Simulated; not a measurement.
# Rh4Sb4, PBE: a self-consistent calculation at fixed positions

Program: an electronic-structure code (development build), plane waves with its own PAW datasets. The cell is a known structure type with other elements put in, at an estimated volume. It was generated, and needn't be a real material.

## Input

Lengths are in Å, energies in eV and positions fractional. Keys for the starting density, mixing and convergence are left out.

```yaml
crystal:
  lattice:
    - [6.016504, 0.0, 0.0]
    - [0.0, 3.832578, 0.0]
    - [0.0, 0.0, 6.423314]
  atoms:
    - { symbol: Rh, position: [0.05, 0.25, 0.21] }
    - { symbol: Rh, position: [0.45, 0.75, 0.71] }
    - { symbol: Rh, position: [0.55, 0.25, 0.29] }
    - { symbol: Rh, position: [0.95, 0.75, 0.79] }
    - { symbol: Sb, position: [0.21, 0.25, 0.58] }
    - { symbol: Sb, position: [0.29, 0.75, 0.08] }
    - { symbol: Sb, position: [0.71, 0.25, 0.92] }
    - { symbol: Sb, position: [0.79, 0.75, 0.42] }
kpoints:
  mp_grid: { grid: [3, 5, 3], shift: [0.0, 0.5, 0.5] }
magnetization:
  spin_polarized: false
scf:
  occupations: { method: fermi_dirac }
  lower_state_search: "off"
hamiltonian:
  pseudopotentials: { kind: paw }
  xc: pbe
basis:
  ecutwfc: 420
```

## Result

- Free energy: -51552.1335 eV per cell, -6444.0167 eV per atom (its zero depends on the PAW datasets)
- Energy extrapolated to zero smearing: -51552.0549 eV per cell
- Valence electrons: 128
- k-points at the start of the run: 12
- Spin: not polarised

Electrons near each atom are the smooth valence density's integral over a sphere (radii in Å: Rh 1.40, Sb 1.40). The spheres may overlap, only waves up to 11 Å⁻¹ are summed, and the values aren't ionic charges.

| Atom | Electrons |
|---|---|
| Rh 1 | 16.49 |
| Rh 2 | 16.49 |
| Rh 3 | 16.49 |
| Rh 4 | 16.49 |
| Sb 5 | 13.33 |
| Sb 6 | 13.33 |
| Sb 7 | 13.33 |
| Sb 8 | 13.33 |

Long-wave Fourier components of the smooth valence density, as its integral over the cell times exp(-iG·r), in electrons:

| h k l | d, Å | Re | Im |
|---|---|---|---|
| 1 0 1 | 4.391 | 2.93 | 0.00 |
| 1 0 -1 | 4.391 | 2.93 | 0.00 |
| 0 1 1 | 3.291 | -26.4 | 0.00 |
| 0 1 -1 | 3.291 | 26.4 | 0.00 |
| 0 0 2 | 3.212 | -19.8 | 0.00 |
| 2 0 0 | 3.008 | 3.74 | 0.00 |
| 1 1 1 | 2.887 | 25.8 | 0.00 |
| 1 1 -1 | 2.887 | 25.8 | 0.00 |
| 1 -1 1 | 2.887 | -25.8 | 0.00 |
| 1 -1 -1 | 2.887 | -25.8 | 0.00 |
| 1 0 2 | 2.833 | -33.6 | 0.00 |
| 1 0 -2 | 2.833 | 33.6 | 0.00 |
| 2 0 1 | 2.724 | -15.1 | 0.00 |
| 2 0 -1 | 2.724 | 15.1 | 0.00 |

This state isn't known to be the ground state.
